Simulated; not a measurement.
# HgAg2I4, BLYP with spin-orbit coupling: a self-consistent calculation at fixed positions

Program: an electronic-structure code (development build), plane waves with its own PAW datasets. The cell matches entry 1010459 of the Crystallography Open Database, at 0.998 times its volume per atom.

## Input

Lengths are in Å, energies in eV and positions fractional. Keys for the starting density, mixing and convergence are left out.

```yaml
crystal:
  lattice:
    - [6.336302, 0.0, 0.0]
    - [0.0, 6.336302, 0.0]
    - [0.0, 0.0, 6.336302]
  atoms:
    - { symbol: Hg, position: [0.0, 0.0, 0.0] }
    - { symbol: Ag, position: [0.0, 0.5, 0.5] }
    - { symbol: Ag, position: [0.5, 0.0, 0.5] }
    - { symbol: I, position: [0.27, 0.27, 0.225] }
    - { symbol: I, position: [0.27, 0.73, 0.775] }
    - { symbol: I, position: [0.73, 0.73, 0.225] }
    - { symbol: I, position: [0.73, 0.27, 0.775] }
kpoints:
  mp_grid: { grid: [3, 3, 3], shift: [0.5, 0.5, 0.5] }
magnetization:
  noncollinear: true
  spin_orbit: true
scf:
  occupations: { method: fermi_dirac }
hamiltonian:
  pseudopotentials: { kind: paw_fr }
  xc: blyp
basis:
  ecutwfc: 420
```

## Result

- Free energy: -59235.5529 eV per cell, -8462.2218 eV per atom (its zero depends on the PAW datasets)
- Energy extrapolated to zero smearing: -59235.5524 eV per cell
- Valence electrons: 126
- k-points at the start of the run: 6
- Spin: spinor wavefunctions, with every site's spin moment under 0.01 μB

Electrons near each atom are the smooth valence density's integral over a sphere (radii in Å: Hg 1.40, Ag 1.40, I 1.40). The spheres may overlap, only waves up to 11 Å⁻¹ are summed, and the values aren't ionic charges.

| Atom | Electrons |
|---|---|
| Hg 1 | 18.58 |
| Ag 2 | 17.99 |
| Ag 3 | 17.99 |
| I 4 | 15.11 |
| I 5 | 15.11 |
| I 6 | 15.11 |
| I 7 | 15.11 |

Long-wave Fourier components of the smooth valence density, as the integral over the cell of the density times exp(-iG·r), in electrons:

| h k l | d, Å | Re | Im |
|---|---|---|---|
| 0 0 1 | 6.336 | -7.25 | 0.00 |
| 0 1 0 | 6.336 | 10.3 | 0.00 |
| 1 0 0 | 6.336 | 10.3 | 0.00 |
| 0 1 1 | 4.480 | 14.7 | 0.00 |
| 0 1 -1 | 4.480 | 14.7 | 0.00 |
| 1 0 1 | 4.480 | 14.7 | 0.00 |
| 1 0 -1 | 4.480 | 14.7 | 0.00 |
| 1 1 0 | 4.480 | -14.5 | 0.00 |
| 1 -1 0 | 4.480 | -14.5 | 0.00 |
| 1 1 1 | 3.658 | 43.0 | 45.7 |
| 1 1 -1 | 3.658 | 43.0 | -45.7 |
| 1 -1 1 | 3.658 | 43.0 | -45.7 |
| 1 -1 -1 | 3.658 | 43.0 | 45.7 |
| 0 0 2 | 3.168 | -0.93 | 0.00 |

This state isn't known to be the ground state.
